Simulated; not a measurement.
# ZnCa2N2, r2SCAN: a self-consistent calculation at fixed positions

Program: an electronic-structure code (development build), plane waves with its own PAW datasets. The cell matches entry 1005002 of the Crystallography Open Database, at 1.016 times its volume per atom.

## Input

Lengths are in Å, energies in eV and positions fractional. Keys for the starting density, mixing and convergence are left out.

```yaml
crystal:
  lattice:
    - [0.0, 3.602315, 0.0]
    - [3.602315, 0.0, 0.0]
    - [1.801157, 1.801157, -6.362381]
  atoms:
    - { symbol: Zn, position: [0.0, 0.0, 0.0] }
    - { symbol: Ca, position: [0.336, 0.336, 0.328] }
    - { symbol: Ca, position: [0.664, 0.664, 0.672] }
    - { symbol: "N", position: [0.1455, 0.1455, 0.709] }
    - { symbol: "N", position: [0.8545, 0.8545, 0.291] }
kpoints:
  mp_grid: { grid: [5, 5, 3], shift: [0.0, 0.0, 0.0] }
magnetization:
  spin_polarized: false
scf:
  occupations: { method: fermi_dirac }
  lower_state_search: "off"
hamiltonian:
  pseudopotentials: { kind: paw }
  xc: r2scan
basis:
  ecutwfc: 500
```

## Result

- Free energy: -7742.9502 eV per cell, -1548.5900 eV per atom (its zero depends on the PAW datasets)
- Energy extrapolated to zero smearing: -7742.9498 eV per cell
- Valence electrons: 42
- k-points at the start of the run: 24
- Spin: not polarised

Electrons near each atom are the smooth valence density's integral over a sphere (radii in Å: Zn 1.40, Ca 1.40, N 1.02). The spheres may overlap, only waves up to 11 Å⁻¹ are summed, and the values aren't ionic charges.

| Atom | Electrons |
|---|---|
| Zn 1 | 11.90 |
| Ca 2 | 8.55 |
| Ca 3 | 8.55 |
| N 4 | 4.82 |
| N 5 | 4.82 |

Long-wave Fourier components of the smooth valence density, as the integral over the cell of the density times exp(-iG·r), in electrons:

| h k l | d, Å | Re | Im |
|---|---|---|---|
| 0 0 1 | 6.362 | 0.39 | 0.00 |
| 0 1 0 | 3.466 | 7.44 | 0.00 |
| 1 0 0 | 3.466 | 7.44 | 0.00 |
| 0 1 1 | 3.466 | 7.44 | 0.00 |
| 1 0 1 | 3.466 | 7.44 | 0.00 |
| 0 0 2 | 3.181 | -4.67 | 0.00 |
| 0 1 2 | 2.746 | 12.5 | 0.00 |
| 1 0 2 | 2.746 | 12.5 | 0.00 |
| 0 1 -1 | 2.746 | 12.5 | 0.00 |
| 1 0 -1 | 2.746 | 12.5 | 0.00 |
| 1 1 1 | 2.547 | 23.1 | 0.00 |
| 1 -1 0 | 2.547 | 23.1 | 0.00 |
| 1 1 0 | 2.365 | 1.58 | 0.00 |
| 1 -1 1 | 2.365 | 1.58 | 0.00 |

This state isn't known to be the ground state.
